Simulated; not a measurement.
# OsO2K2Cl4, r2SCAN: a self-consistent calculation at fixed positions

Program: an electronic-structure code (development build), plane waves with its own PAW datasets. The cell is strained, with displaced atoms. It was generated, and needn't be a real material.

## Input

Lengths are in Å, energies in eV and positions fractional. Keys for the starting density, mixing and convergence are left out.

```yaml
crystal:
  lattice:
    - [-3.535119, 3.465756, 4.286571]
    - [3.512297, -3.449454, 4.255316]
    - [3.516344, 3.430678, -4.273548]
  atoms:
    - { symbol: Os, position: [0.99405, 0.989797, 0.992481] }
    - { symbol: O, position: [0.211212, 0.210609, 0.996332] }
    - { symbol: O, position: [0.781259, 0.791153, 0.001058] }
    - { symbol: K, position: [0.751278, 0.246363, 0.498042] }
    - { symbol: K, position: [0.246088, 0.749602, 0.50183] }
    - { symbol: Cl, position: [0.228264, 0.238044, 0.462331] }
    - { symbol: Cl, position: [0.226707, 0.766272, 0.996844] }
    - { symbol: Cl, position: [0.777325, 0.766586, 0.543506] }
    - { symbol: Cl, position: [0.769614, 0.232471, 0.999518] }
kpoints:
  mp_grid: { grid: [4, 4, 4], shift: [0.0, 0.5, 0.5] }
magnetization:
  spin_polarized: false
scf:
  occupations: { method: fermi_dirac, width: 0.0197 }
  lower_state_search: "off"
hamiltonian:
  pseudopotentials: { kind: paw }
  xc: r2scan
basis:
  ecutwfc: 500
```

## Result

- Free energy: -19961.0493 eV per cell, -2217.8944 eV per atom (its zero depends on the PAW datasets)
- Energy extrapolated to zero smearing: -19961.0493 eV per cell
- Valence electrons: 74
- k-points at the start of the run: 32
- Spin: not polarised

Electrons near each atom are the smooth valence density's integral over a sphere (radii in Å: Os 1.40, O 0.95, K 1.40, Cl 1.28). The spheres may overlap, only waves up to 11 Å⁻¹ are summed, and the values aren't ionic charges.

| Atom | Electrons |
|---|---|
| Os 1 | 15.73 |
| O 2 | 5.57 |
| O 3 | 5.61 |
| K 4 | 7.81 |
| K 5 | 7.81 |
| Cl 6 | 6.33 |
| Cl 7 | 6.36 |
| Cl 8 | 6.40 |
| Cl 9 | 6.33 |

Long-wave Fourier components of the smooth valence density, as the integral over the cell of the density times exp(-iG·r), in electrons:

| h k l | d, Å | Re | Im |
|---|---|---|---|
| 1 0 -1 | 5.441 | 17.4 | -0.08 |
| 0 1 0 | 5.413 | 18.0 | 0.73 |
| 1 0 0 | 5.376 | 18.8 | 0.49 |
| 0 1 -1 | 5.356 | 18.6 | 0.16 |
| 1 -1 0 | 4.936 | 9.77 | -0.07 |
| 0 0 1 | 4.909 | 9.81 | 0.99 |
| 1 1 -1 | 4.271 | 9.44 | 0.18 |
| 1 -1 -1 | 3.514 | 14.5 | -0.70 |
| 1 -1 1 | 3.448 | 14.8 | 0.53 |
| 2 0 -1 | 3.240 | 12.0 | -0.12 |
| 1 1 -2 | 3.224 | 12.0 | 0.16 |
| 1 1 0 | 3.221 | 12.1 | 1.41 |
| 0 2 -1 | 3.220 | 12.1 | 1.15 |
| 2 -1 -1 | 2.952 | 8.46 | -0.29 |

This state isn't known to be the ground state.
